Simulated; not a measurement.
# F8H8, r2SCAN: a self-consistent calculation at fixed positions

Program: an electronic-structure code (development build), plane waves with its own PAW datasets. The cell is a known structure type with other elements put in, at an estimated volume. It was generated, and needn't be a real material.

## Input

Lengths are in Å, energies in eV and positions fractional. Keys for the starting density, mixing and convergence are left out.

```yaml
crystal:
  lattice:
    - [6.685369, 0.0, 0.0]
    - [0.0, 6.685369, 0.0]
    - [0.0, 0.0, 6.685369]
  atoms:
    - { symbol: F, position: [0.0556, 0.0556, 0.0556] }
    - { symbol: F, position: [0.4444, 0.9444, 0.5556] }
    - { symbol: F, position: [0.5556, 0.4444, 0.9444] }
    - { symbol: F, position: [0.9444, 0.5556, 0.4444] }
    - { symbol: F, position: [0.9444, 0.9444, 0.9444] }
    - { symbol: F, position: [0.5556, 0.0556, 0.4444] }
    - { symbol: F, position: [0.4444, 0.5556, 0.0556] }
    - { symbol: F, position: [0.0556, 0.4444, 0.5556] }
    - { symbol: H, position: [0.1525, 0.1525, 0.1525] }
    - { symbol: H, position: [0.3475, 0.8475, 0.6525] }
    - { symbol: H, position: [0.6525, 0.3475, 0.8475] }
    - { symbol: H, position: [0.8475, 0.6525, 0.3475] }
    - { symbol: H, position: [0.8475, 0.8475, 0.8475] }
    - { symbol: H, position: [0.6525, 0.1525, 0.3475] }
    - { symbol: H, position: [0.3475, 0.6525, 0.1525] }
    - { symbol: H, position: [0.1525, 0.3475, 0.6525] }
kpoints:
  mp_grid: { grid: [3, 3, 3], shift: [0.5, 0.5, 0.5] }
magnetization:
  spin_polarized: false
scf:
  occupations: { method: fermi_dirac }
  lower_state_search: "off"
hamiltonian:
  pseudopotentials: { kind: paw }
  xc: r2scan
basis:
  ecutwfc: 500
```

## Result

- Free energy: -6566.9342 eV per cell, -410.4334 eV per atom (its zero depends on the PAW datasets)
- Energy extrapolated to zero smearing: -6566.9342 eV per cell
- Valence electrons: 64
- k-points at the start of the run: 4
- Spin: not polarised

Electrons near each atom are the smooth valence density's integral over a sphere (radii in Å: F 0.96, H 0.66). The spheres may overlap, only waves up to 11 Å⁻¹ are summed, and the values aren't ionic charges.

| Atom | Electrons |
|---|---|
| F 1 | 7.18 |
| F 2 | 7.18 |
| F 3 | 7.18 |
| F 4 | 7.18 |
| F 5 | 7.18 |
| F 6 | 7.18 |
| F 7 | 7.18 |
| F 8 | 7.18 |
| H 9 | 0.71 |
| H 10 | 0.71 |
| H 11 | 0.71 |
| H 12 | 0.71 |
| H 13 | 0.71 |
| H 14 | 0.71 |
| H 15 | 0.71 |
| H 16 | 0.71 |

Long-wave Fourier components of the smooth valence density, as its integral over the cell times exp(-iG·r), in electrons:

| h k l | d, Å | Re | Im |
|---|---|---|---|
| 1 1 1 | 3.860 | 40.5 | 0.00 |
| 1 1 -1 | 3.860 | 40.5 | 0.00 |
| 1 -1 1 | 3.860 | 40.5 | 0.00 |
| 1 -1 -1 | 3.860 | 40.5 | 0.00 |
| 0 0 2 | 3.343 | 33.0 | 0.00 |
| 0 2 0 | 3.343 | 33.0 | 0.00 |
| 2 0 0 | 3.343 | 33.0 | 0.00 |
| 0 2 1 | 2.990 | -12.8 | 0.00 |
| 0 2 -1 | 2.990 | 12.8 | 0.00 |
| 1 0 2 | 2.990 | -12.8 | 0.00 |
| 1 0 -2 | 2.990 | 12.8 | 0.00 |
| 2 1 0 | 2.990 | -12.8 | 0.00 |
| 2 -1 0 | 2.990 | 12.8 | 0.00 |
| 1 2 1 | 2.729 | -10.3 | 0.00 |

This state isn't known to be the ground state.
